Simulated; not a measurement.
# Pr2Fe2O2As2, r2SCAN +U: a self-consistent calculation at fixed positions

Program: an electronic-structure code (development build), plane waves with its own PAW datasets. The cell is a slab in vacuum. It was generated, and needn't be a real material.

## Input

Lengths are in Å, energies in eV and positions fractional. Keys for the starting density, mixing and convergence are left out.

```yaml
crystal:
  lattice:
    - [8.529733, 0.0, 0.0]
    - [0.067446, 5.584851, 0.0]
    - [0.0, 0.0, 18.50840384]
  atoms:
    - { symbol: Pr, position: [0.139376, 0.641545, 0.52886374], spin: 2.0 }
    - { symbol: Pr, position: [0.864616, 0.102723, 0.54074916], spin: 2.0 }
    - { symbol: Fe, position: [0.501308, 0.880132, 0.45925084], spin: 4.0 }
    - { symbol: Fe, position: [0.505175, 0.381357, 0.46031505], spin: -4.0 }
    - { symbol: O, position: [0.995609, 0.869522, 0.46236611] }
    - { symbol: O, position: [0.998162, 0.36966, 0.46149282] }
    - { symbol: As, position: [0.642952, 0.632332, 0.53212391] }
    - { symbol: As, position: [0.333349, 0.136939, 0.53222671] }
kpoints:
  mp_grid: { grid: [2, 3, 1], shift: [0.0, 0.0, 0.0] }
magnetization:
  spin_polarized: true
scf:
  occupations: { method: cold, width: 0.0136 }
hamiltonian:
  pseudopotentials: { kind: paw }
  xc: r2scan
  hubbard:
    sites:
      - { species: Fe, l: d, u_eff: 5.53 }
      - { species: Pr, l: f, u_eff: 6.31 }
    projectors: all-electron-ortho-atomic
efield:
  axis: 3
  dipole_correction: true
basis:
  ecutwfc: 500
```

## Result

- Free energy: -33729.1152 eV per cell, -4216.1394 eV per atom (its zero depends on the PAW datasets)
- Energy extrapolated to zero smearing: -33729.1150 eV per cell
- Valence electrons: 100
- k-points at the start of the run: 4
- Spin: collinear
- Total spin moment of the cell: about 4.0 μB

Electrons near each atom are the smooth valence density's integral over a sphere (radii in Å: Pr 1.40, Fe 1.40, O 0.95, As 1.40). The spheres may overlap, only waves up to 11 Å⁻¹ are summed, and the values aren't ionic charges. The spin moments are the program's own, from other spheres that don't overlap.

| Atom | Electrons | Spin moment, μB |
|---|---|---|
| Pr 1 | 10.46 | 1.89 |
| Pr 2 | 10.35 | 1.93 |
| Fe 3 | 15.24 | 3.27 |
| Fe 4 | 15.28 | -3.18 |
| O 5 | 5.62 | -0.10 |
| O 6 | 5.51 | -0.24 |
| As 7 | 14.21 | -0.06 |
| As 8 | 14.06 | -0.11 |

Long-wave Fourier components of the smooth valence density, as the integral over the cell of the density times exp(-iG·r), in electrons:

| h k l | d, Å | Re | Im |
|---|---|---|---|
| 0 0 1 | 18.508 | -96.0 | 0.54 |
| 0 0 2 | 9.254 | 84.7 | -0.63 |
| 1 0 0 | 8.529 | -19.6 | -0.56 |
| 1 0 1 | 7.746 | 18.9 | 4.85 |
| 1 0 -1 | 7.746 | 19.1 | -3.52 |
| 1 0 2 | 6.272 | -17.1 | -8.68 |
| 1 0 -2 | 6.272 | -17.2 | 6.77 |
| 0 0 3 | 6.170 | -68.3 | 0.16 |
| 0 1 0 | 5.585 | 1.23 | 1.54 |
| 0 1 1 | 5.347 | -0.87 | -0.79 |
| 0 1 -1 | 5.347 | -1.22 | -2.32 |
| 1 0 3 | 4.999 | 14.3 | 11.5 |
| 1 0 -3 | 4.999 | 14.2 | -8.85 |
| 0 1 2 | 4.782 | 0.24 | 0.24 |

This state isn't known to be the ground state. An open f shell has many self-consistent states, and a run often ends in a higher one.
